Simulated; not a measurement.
# Ni2TbP2, r2SCAN: a self-consistent calculation at fixed positions

Program: an electronic-structure code (development build), plane waves with its own PAW datasets. The cell is strained, with displaced atoms. It was generated, and needn't be a real material.

## Input

Lengths are in Å, energies in eV and positions fractional. Keys for the starting density, mixing and convergence are left out.

```yaml
crystal:
  lattice:
    - [0.073953, 3.927706, 0.040146]
    - [3.664824, 0.073953, -0.149442]
    - [2.050161, 1.952267, -4.924783]
  atoms:
    - { symbol: Ni, position: [0.743499, 0.225541, 0.507857] }
    - { symbol: Ni, position: [0.210491, 0.744711, 0.511941] }
    - { symbol: Tb, position: [0.972914, 0.99735, 0.009625] }
    - { symbol: P, position: [0.359163, 0.355055, 0.273762] }
    - { symbol: P, position: [0.599558, 0.618, 0.777414] }
kpoints:
  mp_grid: { grid: [5, 5, 4], shift: [0.0, 0.5, 0.5] }
magnetization:
  spin_polarized: false
scf:
  occupations: { method: fermi_dirac }
  lower_state_search: standard
hamiltonian:
  pseudopotentials: { kind: paw }
  xc: r2scan
basis:
  ecutwfc: 500
```

## Result

- Free energy: -23165.1320 eV per cell, -4633.0264 eV per atom (its zero depends on the PAW datasets)
- Energy extrapolated to zero smearing: -23165.0711 eV per cell
- Valence electrons: 65
- k-points at the start of the run: 50
- Spin: not polarised

Electrons near each atom are the smooth valence density's integral over a sphere (radii in Å: Ni 1.38, Tb 1.40, P 1.39). The spheres may overlap, only waves up to 11 Å⁻¹ are summed, and the values aren't ionic charges.

| Atom | Electrons |
|---|---|
| Ni 1 | 18.30 |
| Ni 2 | 18.30 |
| Tb 3 | 16.95 |
| P 4 | 5.24 |
| P 5 | 5.12 |

Long-wave Fourier components of the smooth valence density, as the integral over the cell of the density times exp(-iG·r), in electrons:

| h k l | d, Å | Re | Im |
|---|---|---|---|
| 0 0 1 | 4.858 | -16.7 | 1.06 |
| 1 0 0 | 3.668 | 12.5 | 2.24 |
| 1 0 1 | 3.611 | 6.99 | 1.33 |
| 0 1 1 | 3.513 | 7.28 | -0.38 |
| 0 1 0 | 3.336 | 11.3 | 0.12 |
| 1 1 1 | 2.730 | -12.2 | -3.08 |
| 1 -1 0 | 2.623 | -12.5 | 0.40 |
| 1 0 -1 | 2.526 | 8.38 | 2.15 |
| 0 1 2 | 2.524 | 13.5 | -1.47 |
| 1 0 2 | 2.471 | 13.2 | 0.23 |
| 0 0 2 | 2.429 | 31.6 | -3.47 |
| 1 1 2 | 2.425 | 33.7 | 3.40 |
| 1 -1 -1 | 2.380 | 32.7 | 4.67 |
| 1 1 0 | 2.337 | 32.0 | 7.28 |

This state isn't known to be the ground state. Spin polarisation was switched off, and a magnetic state may lie much lower.
